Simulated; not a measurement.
# As6V8, PBE: a self-consistent calculation at fixed positions

Program: an electronic-structure code (development build), plane waves with its own PAW datasets. The cell matches entry 1527137 of the Crystallography Open Database, at 1.014 times its volume per atom.

## Input

Lengths are in Å, energies in eV and positions fractional. Keys for the starting density, mixing and convergence are left out.

```yaml
crystal:
  lattice:
    - [6.89486499, 1.70438816, 0.0]
    - [6.89486499, -1.70438816, 0.0]
    - [1.69324594, 0.0, -9.11726095]
  atoms:
    - { symbol: As, position: [0.06945, 0.06945, 0.73377] }
    - { symbol: As, position: [0.93055, 0.93055, 0.26623] }
    - { symbol: V, position: [0.0, 0.0, 0.0], spin: -2.0 }
    - { symbol: As, position: [0.82122, 0.82122, 0.65173] }
    - { symbol: As, position: [0.17878, 0.17878, 0.34827] }
    - { symbol: V, position: [0.0, 0.0, 0.5], spin: -2.0 }
    - { symbol: V, position: [0.4382, 0.4382, 0.72691], spin: 2.0 }
    - { symbol: V, position: [0.5618, 0.5618, 0.27309], spin: 2.0 }
    - { symbol: V, position: [0.22512, 0.22512, 0.82253], spin: 2.0 }
    - { symbol: V, position: [0.77488, 0.77488, 0.17747], spin: 2.0 }
    - { symbol: As, position: [0.35916, 0.35916, 0.98957] }
    - { symbol: As, position: [0.64084, 0.64084, 0.01043] }
    - { symbol: V, position: [0.65796, 0.65796, 0.5556], spin: -2.0 }
    - { symbol: V, position: [0.34204, 0.34204, 0.4444], spin: 2.0 }
kpoints:
  mp_grid: { grid: [5, 5, 2], shift: [0.0, 0.0, 0.5] }
magnetization:
  spin_polarized: true
scf:
  occupations: { method: fermi_dirac }
hamiltonian:
  pseudopotentials: { kind: paw }
  xc: pbe
basis:
  ecutwfc: 420
```

## Result

- Free energy: -52442.7589 eV per cell, -3745.9113 eV per atom (its zero depends on the PAW datasets)
- Energy extrapolated to zero smearing: -52442.5501 eV per cell
- Valence electrons: 194
- k-points at the start of the run: 15
- Spin: collinear
- Total spin moment of the cell: about 0.3 μB

Electrons near each atom are the smooth valence density's integral over a sphere (radii in Å: As 1.40, V 1.40). The spheres may overlap, only waves up to 11 Å⁻¹ are summed, and the values aren't ionic charges. The spin moments are the program's own, from other spheres that don't overlap.

| Atom | Electrons | Spin moment, μB |
|---|---|---|
| As 1 | 14.59 | 0.00 |
| As 2 | 14.59 | -0.01 |
| V 3 | 12.26 | 0.42 |
| As 4 | 14.56 | 0.01 |
| As 5 | 14.56 | -0.01 |
| V 6 | 12.41 | 0.05 |
| V 7 | 12.43 | -0.14 |
| V 8 | 12.43 | -0.03 |
| V 9 | 12.32 | -0.81 |
| V 10 | 12.32 | 0.86 |
| As 11 | 14.32 | -0.02 |
| As 12 | 14.32 | 0.00 |
| V 13 | 12.28 | 0.17 |
| V 14 | 12.28 | -0.23 |

Long-wave Fourier components of the smooth valence density, as its integral over the cell times exp(-iG·r), in electrons:

| h k l | d, Å | Re | Im |
|---|---|---|---|
| 0 0 1 | 9.117 | -6.78 | 0.00 |
| 1 1 0 | 6.779 | 3.58 | 0.00 |
| 1 1 1 | 5.989 | -1.41 | 0.00 |
| 1 1 -1 | 5.019 | 0.02 | 0.00 |
| 0 0 2 | 4.559 | -3.74 | 0.00 |
| 1 1 2 | 4.150 | 5.06 | 0.00 |
| 1 1 -2 | 3.499 | -9.99 | 0.00 |
| 2 2 0 | 3.389 | -7.64 | 0.00 |
| 2 2 1 | 3.385 | 8.00 | 0.00 |
| 0 1 0 | 3.306 | 9.31 | 0.00 |
| 1 0 0 | 3.306 | 9.31 | 0.00 |
| 0 1 1 | 3.153 | 3.58 | 0.00 |
| 1 0 1 | 3.153 | 3.58 | 0.00 |
| 0 1 -1 | 3.064 | -18.9 | 0.00 |

This state isn't known to be the ground state.
